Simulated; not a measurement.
# Cl4B4N4H20, r2SCAN: a self-consistent calculation at fixed positions

Program: an electronic-structure code (development build), plane waves with its own PAW datasets. The cell is a slab in vacuum. It was generated, and needn't be a real material.

## Input

Lengths are in Å, energies in eV and positions fractional. Keys for the starting density, mixing and convergence are left out.

```yaml
crystal:
  lattice:
    - [9.170647, 0.0, 0.0]
    - [0.464452, -4.49372, 0.0]
    - [0.0, 0.0, 24.38451808]
  atoms:
    - { symbol: Cl, position: [0.084507, 0.623791, 0.38681627] }
    - { symbol: Cl, position: [0.862336, 0.516944, 0.54526395] }
    - { symbol: Cl, position: [0.531463, 0.298412, 0.41445204] }
    - { symbol: Cl, position: [0.326452, 0.182918, 0.5788994] }
    - { symbol: B, position: [0.900724, 0.81535, 0.38996348] }
    - { symbol: B, position: [0.667444, 0.716991, 0.55167305] }
    - { symbol: B, position: [0.457168, 0.11441, 0.35248172] }
    - { symbol: B, position: [0.234679, 0.020466, 0.5185458] }
    - { symbol: "N", position: [0.898742, 0.051799, 0.44096255] }
    - { symbol: "N", position: [0.678488, 0.899246, 0.60177795] }
    - { symbol: "N", position: [0.33954, 0.786152, 0.49151871] }
    - { symbol: "N", position: [0.11332, 0.692048, 0.64627498] }
    - { symbol: H, position: [0.894801, 0.957899, 0.35079383] }
    - { symbol: H, position: [0.671527, 0.852076, 0.51336912] }
    - { symbol: H, position: [0.363414, 0.00472, 0.37468042] }
    - { symbol: H, position: [0.145082, 0.882591, 0.53414367] }
    - { symbol: H, position: [0.821906, 0.639736, 0.39355023] }
    - { symbol: H, position: [0.595236, 0.523063, 0.55125862] }
    - { symbol: H, position: [0.202271, 0.209888, 0.48952942] }
    - { symbol: H, position: [0.972035, 0.105167, 0.65141817] }
    - { symbol: H, position: [0.797161, 0.180203, 0.44236744] }
    - { symbol: H, position: [0.583578, 0.019547, 0.60671099] }
    - { symbol: H, position: [0.297, 0.744712, 0.45352959] }
    - { symbol: H, position: [0.065141, 0.58725, 0.61382673] }
    - { symbol: H, position: [0.922257, 0.922504, 0.47623649] }
    - { symbol: H, position: [0.678234, 0.816362, 0.6374881] }
    - { symbol: H, position: [0.428824, 0.871293, 0.47293105] }
    - { symbol: H, position: [0.208444, 0.802031, 0.63607231] }
    - { symbol: H, position: [0.976143, 0.168535, 0.43486238] }
    - { symbol: H, position: [0.744253, 0.040634, 0.59546261] }
    - { symbol: H, position: [0.582949, 0.735176, 0.34858183] }
    - { symbol: H, position: [0.368301, 0.631215, 0.51008712] }
kpoints:
  mp_grid: { grid: [2, 4, 1], shift: [0.0, 0.5, 0.0] }
magnetization:
  spin_polarized: false
scf:
  occupations: { method: cold, width: 0.2588 }
  lower_state_search: "off"
hamiltonian:
  pseudopotentials: { kind: paw }
  xc: r2scan
efield:
  axis: 3
  dipole_correction: true
  amplitude: -0.208
basis:
  ecutwfc: 500
```

## Result

- Free energy: -6819.9892 eV per cell, -213.1247 eV per atom (its zero depends on the PAW datasets)
- Energy extrapolated to zero smearing: -6819.9892 eV per cell
- Valence electrons: 80
- k-points at the start of the run: 4
- Spin: not polarised

Electrons near each atom are the smooth valence density's integral over a sphere (radii in Å: Cl 1.28, B 1.15, N 1.02, H 0.66). The spheres may overlap, only waves up to 11 Å⁻¹ are summed, and the values aren't ionic charges.

| Atom | Electrons |
|---|---|
| Cl 1 | 6.37 |
| Cl 2 | 6.31 |
| Cl 3 | 6.25 |
| Cl 4 | 6.33 |
| B 5 | 3.77 |
| B 6 | 3.98 |
| B 7 | 2.59 |
| B 8 | 3.97 |
| N 9 | 5.61 |
| N 10 | 5.88 |
| N 11 | 5.81 |
| N 12 | 4.88 |
| H 13 | 0.85 |
| H 14 | 0.88 |
| H 15 | 0.81 |
| H 16 | 0.85 |
| H 17 | 0.86 |
| H 18 | 0.84 |
| H 19 | 0.87 |
| H 20 | 0.42 |
| H 21 | 0.89 |
| H 22 | 1.02 |
| H 23 | 0.92 |
| H 24 | 0.91 |
| H 25 | 0.89 |
| H 26 | 1.10 |
| H 27 | 0.91 |
| H 28 | 0.85 |
| H 29 | 1.11 |
| H 30 | 1.12 |
| H 31 | 0.47 |
| H 32 | 1.33 |

Long-wave Fourier components of the smooth valence density, as its integral over the cell times exp(-iG·r), in electrons:

| h k l | d, Å | Re | Im |
|---|---|---|---|
| 0 0 1 | 24.384 | -66.8 | -0.45 |
| 0 0 2 | 12.192 | 35.1 | 0.36 |
| 1 0 0 | 9.122 | 2.81 | -0.97 |
| 1 0 1 | 8.544 | -0.18 | 0.81 |
| 1 0 -1 | 8.544 | -2.48 | 0.09 |
| 0 0 3 | 8.128 | -2.68 | 0.52 |
| 1 0 2 | 7.304 | -2.73 | 1.79 |
| 1 0 -2 | 7.304 | -0.99 | -1.22 |
| 0 0 4 | 6.096 | -15.5 | -2.08 |
| 1 0 3 | 6.069 | 3.29 | -4.53 |
| 1 0 -3 | 6.069 | 4.81 | 5.31 |
| 1 0 4 | 5.069 | -1.16 | 3.54 |
| 1 0 -4 | 5.069 | -5.64 | -9.92 |
| 0 0 5 | 4.877 | 16.4 | 3.82 |

This state isn't known to be the ground state.
